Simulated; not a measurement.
# NTh, r2SCAN: a self-consistent calculation at fixed positions

Program: an electronic-structure code (development build), plane waves with its own PAW datasets. The cell matches entry 1537672 of the Crystallography Open Database, at 1.019 times its volume per atom.

## Input

Lengths are in Å, energies in eV and positions fractional. Keys for the starting density, mixing and convergence are left out.

```yaml
crystal:
  lattice:
    - [0.0, 2.595693, 2.595693]
    - [2.595693, 0.0, 2.595693]
    - [2.595693, 2.595693, 0.0]
  atoms:
    - { symbol: "N", position: [0.0, 0.0, 0.0] }
    - { symbol: Th, position: [0.5, 0.5, 0.5] }
kpoints:
  mp_grid: { grid: [6, 6, 6], shift: [0.0, 0.0, 0.0] }
magnetization:
  spin_polarized: false
scf:
  occupations: { method: gaussian, width: 0.0235 }
  lower_state_search: "off"
hamiltonian:
  pseudopotentials: { kind: paw }
  xc: r2scan
basis:
  ecutwfc: 500
```

## Result

- Free energy: -13632.8688 eV per cell, -6816.4344 eV per atom (its zero depends on the PAW datasets)
- Energy extrapolated to zero smearing: -13632.8685 eV per cell
- Valence electrons: 17
- k-points at the start of the run: 16
- Spin: not polarised

Electrons near each atom are the smooth valence density's integral over a sphere (radii in Å: N 1.02, Th 1.40). The spheres may overlap, only waves up to 11 Å⁻¹ are summed, and the values aren't ionic charges.

| Atom | Electrons |
|---|---|
| N 1 | 4.86 |
| Th 2 | 8.62 |

Long-wave Fourier components of the smooth valence density, as its integral over the cell times exp(-iG·r), in electrons:

| h k l | d, Å | Re | Im |
|---|---|---|---|
| 0 0 1 | 2.997 | -0.33 | 0.00 |
| 0 1 0 | 2.997 | -0.33 | 0.00 |
| 1 0 0 | 2.997 | -0.33 | 0.00 |
| 1 1 1 | 2.997 | -0.33 | 0.00 |
| 0 1 1 | 2.596 | 5.79 | 0.00 |
| 1 0 1 | 2.596 | 5.79 | 0.00 |
| 1 1 0 | 2.596 | 5.79 | 0.00 |
| 0 1 -1 | 1.835 | 2.28 | 0.00 |
| 1 0 -1 | 1.835 | 2.28 | 0.00 |
| 1 1 2 | 1.835 | 2.28 | 0.00 |
| 1 2 1 | 1.835 | 2.28 | 0.00 |
| 1 -1 0 | 1.835 | 2.28 | 0.00 |
| 2 1 1 | 1.835 | 2.28 | 0.00 |
| 0 1 2 | 1.565 | 1.16 | 0.00 |

This state isn't known to be the ground state.
